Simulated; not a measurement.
# In2Li2, PBE: a self-consistent calculation at fixed positions

Program: an electronic-structure code (development build), plane waves with its own PAW datasets. The cell matches entry 1539527 of the Crystallography Open Database, at 1.037 times its volume per atom.

## Input

Lengths are in Å, energies in eV and positions fractional. Keys for the starting density, mixing and convergence are left out.

```yaml
crystal:
  lattice:
    - [0.0, 3.434824, 3.434824]
    - [3.434824, 0.0, 3.434824]
    - [3.434824, 3.434824, 0.0]
  atoms:
    - { symbol: In, position: [0.0, 0.0, 0.0] }
    - { symbol: In, position: [0.25, 0.25, 0.25] }
    - { symbol: Li, position: [0.5, 0.5, 0.5] }
    - { symbol: Li, position: [0.75, 0.75, 0.75] }
kpoints:
  mp_grid: { grid: [5, 5, 5], shift: [0.0, 0.0, 0.0] }
magnetization:
  spin_polarized: false
scf:
  occupations: { method: fermi_dirac }
  lower_state_search: "off"
hamiltonian:
  pseudopotentials: { kind: paw }
  xc: pbe
basis:
  ecutwfc: 420
```

## Result

- Free energy: -11606.0455 eV per cell, -2901.5114 eV per atom (its zero depends on the PAW datasets)
- Energy extrapolated to zero smearing: -11606.0199 eV per cell
- Valence electrons: 32
- k-points at the start of the run: 10
- Spin: not polarised

Electrons near each atom are the smooth valence density's integral over a sphere (radii in Å: In 1.40, Li 1.40). The spheres may overlap, only waves up to 11 Å⁻¹ are summed, and the values aren't ionic charges.

| Atom | Electrons |
|---|---|
| In 1 | 11.50 |
| In 2 | 11.50 |
| Li 3 | 2.56 |
| Li 4 | 2.56 |

Long-wave Fourier components of the smooth valence density, as its integral over the cell times exp(-iG·r), in electrons:

| h k l | d, Å | Re | Im |
|---|---|---|---|
| 0 1 0 | 3.966 | 7.19 | -7.19 |
| 1 0 0 | 3.966 | 7.19 | -7.19 |
| 1 1 1 | 3.966 | 7.19 | 7.19 |
| 0 0 1 | 3.966 | 7.19 | -7.19 |
| 0 1 -1 | 2.429 | 15.3 | 0.00 |
| 1 0 -1 | 2.429 | 15.3 | 0.00 |
| 1 2 1 | 2.429 | 15.3 | 0.00 |
| 1 -1 0 | 2.429 | 15.3 | 0.00 |
| 2 1 1 | 2.429 | 15.3 | 0.00 |
| 1 1 2 | 2.429 | 15.3 | 0.00 |
| 1 2 0 | 2.071 | 3.42 | 3.42 |
| 2 1 0 | 2.071 | 3.42 | 3.42 |
| 0 2 1 | 2.071 | 3.42 | 3.42 |
| 1 1 -1 | 2.071 | 3.42 | -3.42 |

This state isn't known to be the ground state.
